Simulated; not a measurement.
# H8N4Na4, PBE: a self-consistent calculation at fixed positions

Program: an electronic-structure code (development build), plane waves with its own PAW datasets. The cell is a slab in vacuum. It was generated, and needn't be a real material.

## Input

Lengths are in Å, energies in eV and positions fractional. Keys for the starting density, mixing and convergence are left out.

```yaml
crystal:
  lattice:
    - [6.058544, 0.0, 0.0]
    - [2.671693, -6.094725, 0.0]
    - [0.0, 0.0, 21.37572211]
  atoms:
    - { symbol: H, position: [0.193233, 0.115495, 0.4919061] }
    - { symbol: H, position: [0.196067, 0.257898, 0.44604063] }
    - { symbol: H, position: [0.358266, 0.470815, 0.55673028] }
    - { symbol: H, position: [0.540356, 0.260237, 0.56586963] }
    - { symbol: H, position: [0.139006, 0.059495, 0.5951988] }
    - { symbol: H, position: [0.430091, 0.426248, 0.40456618] }
    - { symbol: H, position: [0.963026, 0.700707, 0.53740687] }
    - { symbol: H, position: [0.784485, 0.909041, 0.52849518] }
    - { symbol: "N", position: [0.137136, 0.142587, 0.45361145] }
    - { symbol: "N", position: [0.505518, 0.400586, 0.5786102] }
    - { symbol: "N", position: [0.487384, 0.525721, 0.39764739] }
    - { symbol: "N", position: [0.82203, 0.764863, 0.51176364] }
    - { symbol: Na, position: [0.559653, 0.73221, 0.60235262] }
    - { symbol: Na, position: [0.07841, 0.80989, 0.42929215] }
    - { symbol: Na, position: [0.746649, 0.434016, 0.49350484] }
    - { symbol: Na, position: [0.55062, 0.874151, 0.42096396] }
kpoints:
  mp_grid: { grid: [3, 3, 1], shift: [0.5, 0.0, 0.0] }
magnetization:
  spin_polarized: false
scf:
  occupations: { method: methfessel_paxton, width: 0.0403 }
  lower_state_search: "off"
hamiltonian:
  pseudopotentials: { kind: paw }
  xc: pbe
efield:
  axis: 3
  dipole_correction: true
  amplitude: -0.159
basis:
  ecutwfc: 420
```

## Result

- Free energy: -7604.5784 eV per cell, -475.2861 eV per atom (its zero depends on the PAW datasets)
- Energy extrapolated to zero smearing: -7604.5774 eV per cell
- Valence electrons: 64
- k-points at the start of the run: 5
- Spin: not polarised

Electrons near each atom are the smooth valence density's integral over a sphere (radii in Å: H 0.66, N 1.02, Na 1.40). The spheres may overlap, only waves up to 11 Å⁻¹ are summed, and the values aren't ionic charges.

| Atom | Electrons |
|---|---|
| H 1 | 1.30 |
| H 2 | 1.05 |
| H 3 | 1.12 |
| H 4 | 1.20 |
| H 5 | 0.51 |
| H 6 | 1.29 |
| H 7 | 1.09 |
| H 8 | 1.09 |
| N 9 | 5.38 |
| N 10 | 5.33 |
| N 11 | 4.89 |
| N 12 | 5.36 |
| Na 13 | 8.21 |
| Na 14 | 8.30 |
| Na 15 | 8.36 |
| Na 16 | 8.25 |

Long-wave Fourier components of the smooth valence density, as its integral over the cell times exp(-iG·r), in electrons:

| h k l | d, Å | Re | Im |
|---|---|---|---|
| 0 0 1 | 21.376 | -57.3 | -3.94 |
| 0 0 2 | 10.688 | 39.9 | 7.43 |
| 0 0 3 | 7.125 | -17.6 | -10.0 |
| 0 1 0 | 6.095 | -4.62 | 14.9 |
| 0 1 1 | 5.861 | 5.30 | -15.7 |
| 0 1 -1 | 5.861 | 2.72 | -9.25 |
| 1 0 0 | 5.549 | -12.1 | 7.86 |
| 1 0 1 | 5.371 | 5.39 | -11.4 |
| 1 0 -1 | 5.371 | 12.5 | -4.26 |
| 0 0 4 | 5.344 | -2.24 | 11.3 |
| 1 1 0 | 5.296 | 3.93 | -11.9 |
| 0 1 2 | 5.294 | -5.25 | 12.4 |
| 0 1 -2 | 5.294 | 0.02 | -0.15 |
| 1 1 1 | 5.140 | -1.50 | 9.13 |

This state isn't known to be the ground state.
